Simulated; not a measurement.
# Ir4Ga4, r2SCAN: a self-consistent calculation at fixed positions

Program: an electronic-structure code (development build), plane waves with its own PAW datasets. The cell is strained, with displaced atoms. It was generated, and needn't be a real material.

## Input

Lengths are in Å, energies in eV and positions fractional. Keys for the starting density, mixing and convergence are left out.

```yaml
crystal:
  lattice:
    - [3.11071, 3.124889, -3.031437]
    - [-3.019121, 3.042522, 3.040659]
    - [3.000681, 0.050406, 2.971813]
  atoms:
    - { symbol: Ir, position: [0.185403, 0.208855, 0.528953] }
    - { symbol: Ir, position: [0.754482, 0.761548, 0.502158] }
    - { symbol: Ir, position: [0.524155, 0.999765, 0.998449] }
    - { symbol: Ir, position: [0.994006, 0.484265, 0.982995] }
    - { symbol: Ga, position: [0.021205, 0.047516, 0.023373] }
    - { symbol: Ga, position: [0.494135, 0.488363, 0.018046] }
    - { symbol: Ga, position: [0.76269, 0.24538, 0.525404] }
    - { symbol: Ga, position: [0.250893, 0.751979, 0.445479] }
kpoints:
  mp_grid: { grid: [4, 4, 4], shift: [0.0, 0.0, 0.0] }
magnetization:
  spin_polarized: false
scf:
  occupations: { method: fermi_dirac }
  lower_state_search: "off"
hamiltonian:
  pseudopotentials: { kind: paw }
  xc: r2scan
basis:
  ecutwfc: 500
```

## Result

- Free energy: -62957.3901 eV per cell, -7869.6738 eV per atom (its zero depends on the PAW datasets)
- Energy extrapolated to zero smearing: -62957.3298 eV per cell
- Valence electrons: 120
- k-points at the start of the run: 36
- Spin: not polarised

Electrons near each atom are the smooth valence density's integral over a sphere (radii in Å: Ir 1.40, Ga 1.40). The spheres may overlap, only waves up to 11 Å⁻¹ are summed, and the values aren't ionic charges.

| Atom | Electrons |
|---|---|
| Ir 1 | 16.39 |
| Ir 2 | 16.14 |
| Ir 3 | 16.17 |
| Ir 4 | 16.24 |
| Ga 5 | 12.91 |
| Ga 6 | 12.29 |
| Ga 7 | 12.74 |
| Ga 8 | 12.41 |

Long-wave Fourier components of the smooth valence density, as its integral over the cell times exp(-iG·r), in electrons:

| h k l | d, Å | Re | Im |
|---|---|---|---|
| 1 0 0 | 5.061 | 6.84 | 1.85 |
| 0 1 0 | 4.972 | 4.65 | -5.02 |
| 1 -1 0 | 4.313 | -0.06 | 7.77 |
| 0 0 1 | 4.222 | 0.71 | -0.61 |
| 1 0 1 | 3.282 | -8.63 | 0.70 |
| 0 1 1 | 3.240 | 1.87 | -5.34 |
| 1 0 -1 | 3.204 | -1.93 | -2.63 |
| 0 1 -1 | 3.197 | -10.2 | -3.75 |
| 1 1 0 | 3.083 | -2.69 | -8.75 |
| 1 -1 1 | 3.031 | -4.78 | 0.54 |
| 1 -1 -1 | 3.003 | -3.90 | 0.45 |
| 2 -1 0 | 2.625 | 2.45 | -0.68 |
| 1 -2 0 | 2.587 | -0.20 | 4.68 |
| 2 0 0 | 2.531 | 2.04 | -7.59 |

This state isn't known to be the ground state.
